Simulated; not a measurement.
# Sr2ReO6Zr, r2SCAN with spin-orbit coupling: a self-consistent calculation at fixed positions

Program: an electronic-structure code (development build), plane waves with its own PAW datasets. The cell is a known structure type with other elements put in, then strained and with its atoms displaced. It was generated, and needn't be a real material.

## Input

Lengths are in Å, energies in eV and positions fractional. Keys for the starting density, mixing and convergence are left out.

```yaml
crystal:
  lattice:
    - [-0.001846, 3.932044, 3.943093]
    - [3.935153, -0.008434, 3.94968]
    - [3.931218, 3.934696, -0.004499]
  atoms:
    - { symbol: Sr, position: [0.224711, 0.29981, 0.223835] }
    - { symbol: Sr, position: [0.708447, 0.779386, 0.706234] }
    - { symbol: Re, position: [0.99865, 0.011941, 0.041121] }
    - { symbol: O, position: [0.761454, 0.187149, 0.294027] }
    - { symbol: O, position: [0.211216, 0.778266, 0.244507] }
    - { symbol: O, position: [0.204792, 0.765792, 0.795545] }
    - { symbol: O, position: [0.750199, 0.25454, 0.747342] }
    - { symbol: O, position: [0.248567, 0.192692, 0.77665] }
    - { symbol: O, position: [0.754004, 0.763788, 0.230613] }
    - { symbol: Zr, position: [0.473969, 0.501354, 0.55487] }
kpoints:
  mp_grid: { grid: [4, 4, 4], shift: [0.0, 0.0, 0.5] }
magnetization:
  noncollinear: true
  spin_orbit: true
scf:
  occupations: { method: fermi_dirac }
hamiltonian:
  pseudopotentials: { kind: paw_fr }
  xc: r2scan
basis:
  ecutwfc: 500
```

## Result

- Free energy: -25566.4276 eV per cell, -2556.6428 eV per atom (its zero depends on the PAW datasets)
- Energy extrapolated to zero smearing: -25566.3587 eV per cell
- Valence electrons: 83
- k-points at the start of the run: 32
- Spin: spinor wavefunctions, with every site's spin moment under 0.01 μB

Electrons near each atom are the smooth valence density's integral over a sphere (radii in Å: Sr 1.40, Re 1.40, O 0.95, Zr 1.40). The spheres may overlap, only waves up to 11 Å⁻¹ are summed, and the values aren't ionic charges.

| Atom | Electrons |
|---|---|
| Sr 1 | 8.11 |
| Sr 2 | 8.20 |
| Re 3 | 16.36 |
| O 4 | 6.02 |
| O 5 | 6.08 |
| O 6 | 5.88 |
| O 7 | 5.86 |
| O 8 | 5.99 |
| O 9 | 5.81 |
| Zr 10 | 10.82 |

Long-wave Fourier components of the smooth valence density, as its integral over the cell times exp(-iG·r), in electrons:

| h k l | d, Å | Re | Im |
|---|---|---|---|
| 0 1 0 | 4.557 | 7.57 | 0.16 |
| 0 0 1 | 4.551 | 3.75 | -0.15 |
| 1 0 0 | 4.547 | 5.47 | -0.95 |
| 1 1 1 | 4.544 | 6.90 | -1.28 |
| 1 1 0 | 3.949 | 16.0 | 2.48 |
| 1 0 1 | 3.938 | 16.6 | -12.6 |
| 0 1 1 | 3.934 | 15.4 | -3.94 |
| 0 1 -1 | 2.792 | 11.2 | 2.68 |
| 1 2 1 | 2.788 | 12.9 | -8.09 |
| 1 0 -1 | 2.786 | 12.6 | 2.06 |
| 1 -1 0 | 2.785 | 12.6 | 2.56 |
| 2 1 1 | 2.784 | 11.8 | -0.92 |
| 1 1 2 | 2.781 | 10.3 | -0.97 |
| 1 2 0 | 2.382 | 1.98 | -1.85 |

A later search on this cell and these settings reached a lower state, so the state above isn't the ground state.
